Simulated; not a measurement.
# Sr2Mo2O8, BLYP with spin-orbit coupling: a self-consistent calculation at fixed positions

Program: an electronic-structure code (development build), plane waves with its own PAW datasets. The cell matches entry 4001303 of the Crystallography Open Database, at 0.977 times its volume per atom.

## Input

Lengths are in Å, energies in eV and positions fractional. Keys for the starting density, mixing and convergence are left out.

```yaml
crystal:
  lattice:
    - [0.0, 5.353595, 0.0]
    - [5.353595, 0.0, 0.0]
    - [2.676797, 2.676797, -5.966608]
  atoms:
    - { symbol: Sr, position: [0.875, 0.625, 0.75] }
    - { symbol: Sr, position: [0.125, 0.375, 0.25] }
    - { symbol: Mo, position: [0.375, 0.125, 0.75] }
    - { symbol: Mo, position: [0.625, 0.875, 0.25] }
    - { symbol: O, position: [0.1579, 0.2806, 0.9134] }
    - { symbol: O, position: [0.7806, 0.9287, 0.4134] }
    - { symbol: O, position: [0.4287, 0.806, 0.9134] }
    - { symbol: O, position: [0.306, 0.6579, 0.4134] }
    - { symbol: O, position: [0.8421, 0.7194, 0.0866] }
    - { symbol: O, position: [0.2194, 0.0713, 0.5866] }
    - { symbol: O, position: [0.5713, 0.194, 0.0866] }
    - { symbol: O, position: [0.694, 0.3421, 0.5866] }
kpoints:
  mp_grid: { grid: [4, 4, 3], shift: [0.5, 0.5, 0.5] }
magnetization:
  noncollinear: true
  spin_orbit: true
scf:
  occupations: { method: fermi_dirac }
hamiltonian:
  pseudopotentials: { kind: paw_fr }
  xc: blyp
basis:
  ecutwfc: 420
```

## Result

- Free energy: -21622.5078 eV per cell, -1801.8756 eV per atom (its zero depends on the PAW datasets)
- Energy extrapolated to zero smearing: -21622.5078 eV per cell
- Valence electrons: 96
- k-points at the start of the run: 24
- Spin: spinor wavefunctions, with every site's spin moment under 0.01 μB

Electrons near each atom are the smooth valence density's integral over a sphere (radii in Å: Sr 1.40, Mo 1.40, O 0.95). The spheres may overlap, only waves up to 11 Å⁻¹ are summed, and the values aren't ionic charges.

| Atom | Electrons |
|---|---|
| Sr 1 | 8.06 |
| Sr 2 | 8.06 |
| Mo 3 | 14.53 |
| Mo 4 | 14.53 |
| O 5 | 5.78 |
| O 6 | 5.78 |
| O 7 | 5.78 |
| O 8 | 5.78 |
| O 9 | 5.78 |
| O 10 | 5.78 |
| O 11 | 5.78 |
| O 12 | 5.78 |

Long-wave Fourier components of the smooth valence density, as its integral over the cell times exp(-iG·r), in electrons:

| h k l | d, Å | Re | Im |
|---|---|---|---|
| 0 1 0 | 4.885 | 10.5 | 0.00 |
| 1 0 0 | 4.885 | -10.5 | 0.00 |
| 0 1 1 | 4.885 | 10.5 | 0.00 |
| 1 0 1 | 4.885 | 10.5 | 0.00 |
| 1 1 2 | 3.196 | 26.9 | 0.00 |
| 1 1 0 | 3.196 | -26.9 | 0.00 |
| 1 -1 -1 | 3.196 | -26.9 | 0.00 |
| 1 -1 1 | 3.196 | 26.9 | 0.00 |
| 0 1 2 | 3.193 | -12.2 | 0.00 |
| 0 1 -1 | 3.193 | -12.2 | 0.00 |
| 1 0 2 | 3.193 | 12.2 | 0.00 |
| 1 0 -1 | 3.193 | -12.2 | 0.00 |
| 0 0 2 | 2.983 | -7.53 | 0.00 |
| 0 2 1 | 2.677 | 2.82 | 0.00 |

This state isn't known to be the ground state.
